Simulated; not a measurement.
# GaTaO3AgF3, PBE: a self-consistent calculation at fixed positions

Program: an electronic-structure code (development build), plane waves with its own PAW datasets. The cell is a stack of two films. It was generated, and needn't be a real material.

## Input

Lengths are in Å, energies in eV and positions fractional. Keys for the starting density, mixing and convergence are left out.

```yaml
crystal:
  lattice:
    - [3.726517, -0.029093, -0.003064]
    - [-0.029093, 3.766384, -0.00888]
    - [-0.006515, -0.018883, 7.962697]
  atoms:
    - { symbol: Ga, position: [0.344183, 0.15681, 0.104728] }
    - { symbol: Ta, position: [0.82594, 0.599945, 0.338826] }
    - { symbol: O, position: [0.34662, 0.583546, 0.300844] }
    - { symbol: O, position: [0.806754, 0.121059, 0.33078] }
    - { symbol: O, position: [0.821652, 0.64279, 0.116766] }
    - { symbol: Ag, position: [0.189609, 0.671026, 0.842736] }
    - { symbol: F, position: [0.713795, 0.669468, 0.827525] }
    - { symbol: F, position: [0.27135, 0.173711, 0.863951] }
    - { symbol: F, position: [0.209993, 0.690507, 0.56097] }
kpoints:
  mp_grid: { grid: [5, 5, 3], shift: [0.0, 0.0, 0.5] }
magnetization:
  spin_polarized: false
scf:
  occupations: { method: fermi_dirac, width: 0.0264 }
  lower_state_search: "off"
hamiltonian:
  pseudopotentials: { kind: paw }
  xc: pbe
basis:
  ecutwfc: 420
```

## Result

- Free energy: -25427.9169 eV per cell, -2825.3241 eV per atom (its zero depends on the PAW datasets)
- Energy extrapolated to zero smearing: -25427.9090 eV per cell
- Valence electrons: 84
- k-points at the start of the run: 38
- Spin: not polarised

Electrons near each atom are the smooth valence density's integral over a sphere (radii in Å: Ga 1.40, Ta 1.40, O 0.95, Ag 1.40, F 0.96). The spheres may overlap, only waves up to 11 Å⁻¹ are summed, and the values aren't ionic charges.

| Atom | Electrons |
|---|---|
| Ga 1 | 11.87 |
| Ta 2 | 12.84 |
| O 3 | 5.94 |
| O 4 | 5.92 |
| O 5 | 5.78 |
| Ag 6 | 19.08 |
| F 7 | 6.87 |
| F 8 | 6.85 |
| F 9 | 6.68 |

Long-wave Fourier components of the smooth valence density, as its integral over the cell times exp(-iG·r), in electrons:

| h k l | d, Å | Re | Im |
|---|---|---|---|
| 0 0 1 | 7.963 | 14.2 | -3.16 |
| 0 0 2 | 3.981 | -13.1 | 20.2 |
| 0 1 0 | 3.766 | -14.0 | 17.6 |
| 1 0 0 | 3.726 | 3.81 | -15.3 |
| 0 1 -1 | 3.411 | 15.4 | -2.31 |
| 0 1 1 | 3.398 | -8.49 | -6.12 |
| 1 0 -1 | 3.377 | -19.7 | -13.3 |
| 1 0 1 | 3.373 | 11.6 | -6.99 |
| 0 1 -2 | 2.742 | 17.0 | 3.70 |
| 0 1 2 | 2.729 | -4.40 | -14.8 |
| 1 0 -2 | 2.723 | 0.70 | -11.0 |
| 1 0 2 | 2.718 | -2.67 | 1.75 |
| 1 -1 0 | 2.670 | -2.93 | -11.5 |
| 0 0 3 | 2.654 | -15.1 | -0.04 |

This state isn't known to be the ground state.
